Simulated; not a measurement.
# Co2F4, r2SCAN with spin-orbit coupling: a self-consistent calculation at fixed positions

Program: an electronic-structure code (development build), plane waves with its own PAW datasets. The cell is a known structure type with other elements put in, at an estimated volume. It was generated, and needn't be a real material.

## Input

Lengths are in Å, energies in eV and positions fractional. Keys for the starting density, mixing and convergence are left out.

```yaml
crystal:
  lattice:
    - [4.531273, 0.0, 0.0]
    - [0.0, 4.531273, 0.0]
    - [0.0, 0.0, 3.018826]
  atoms:
    - { symbol: Co, position: [0.0, 0.0, 0.0], spin: 3, spin_axis: [0.0, 0.0, 1.0] }
    - { symbol: Co, position: [0.5, 0.5, 0.5], spin: -3, spin_axis: [0.0, 0.0, 1.0] }
    - { symbol: F, position: [0.303, 0.303, 0.0] }
    - { symbol: F, position: [0.197, 0.803, 0.5] }
    - { symbol: F, position: [0.697, 0.697, 0.0] }
    - { symbol: F, position: [0.803, 0.197, 0.5] }
kpoints:
  mp_grid: { grid: [4, 4, 6], shift: [0.5, 0.5, 0.5] }
magnetization:
  noncollinear: true
  spin_orbit: true
scf:
  occupations: { method: fermi_dirac, width: 0.0148 }
hamiltonian:
  pseudopotentials: { kind: paw_fr }
  xc: r2scan
basis:
  ecutwfc: 500
```

## Result

- Free energy: -13500.6769 eV per cell, -2250.1128 eV per atom (its zero depends on the PAW datasets)
- Energy extrapolated to zero smearing: -13500.6769 eV per cell
- Valence electrons: 62
- k-points at the start of the run: 9
- Spin: spinor wavefunctions
- Total spin moment of the cell: about (0.0, 0.0, 0.0) μB

Electrons near each atom are the smooth valence density's integral over a sphere (radii in Å: Co 1.39, F 0.96). The spheres may overlap, only waves up to 11 Å⁻¹ are summed, and the values aren't ionic charges. The spin moments are the program's own, under a smooth weight round each atom that overlaps its neighbours', so an atom can show some of a neighbour's spin and they needn't add up to the total.

| Atom | Electrons | Spin moment (x, y, z), μB |
|---|---|---|
| Co 1 | 16.98 | 0.00, 0.00, 2.60 |
| Co 2 | 16.98 | 0.00, 0.00, -2.60 |
| F 3 | 6.82 | 0.00, 0.00, -0.10 |
| F 4 | 6.82 | 0.00, 0.00, 0.10 |
| F 5 | 6.82 | 0.00, 0.00, -0.10 |
| F 6 | 6.82 | 0.00, 0.00, 0.10 |

Long-wave Fourier components of the smooth valence density, as its integral over the cell times exp(-iG·r), in electrons:

| h k l | d, Å | Re | Im |
|---|---|---|---|
| 1 1 0 | 3.204 | 28.0 | 0.00 |
| 1 -1 0 | 3.204 | 28.0 | 0.00 |
| 0 1 1 | 2.512 | 16.2 | 0.00 |
| 0 1 -1 | 2.512 | 16.2 | 0.00 |
| 1 0 1 | 2.512 | 16.2 | 0.00 |
| 1 0 -1 | 2.512 | 16.2 | 0.00 |
| 0 2 0 | 2.266 | 7.02 | 0.00 |
| 2 0 0 | 2.266 | 7.02 | 0.00 |
| 1 1 1 | 2.197 | -15.7 | 0.00 |
| 1 1 -1 | 2.197 | -15.7 | 0.00 |
| 1 -1 1 | 2.197 | 15.7 | 0.00 |
| 1 -1 -1 | 2.197 | 15.7 | 0.00 |
| 1 2 0 | 2.026 | 9.52 | 0.00 |
| 1 -2 0 | 2.026 | -9.52 | 0.00 |

This state isn't known to be the ground state.
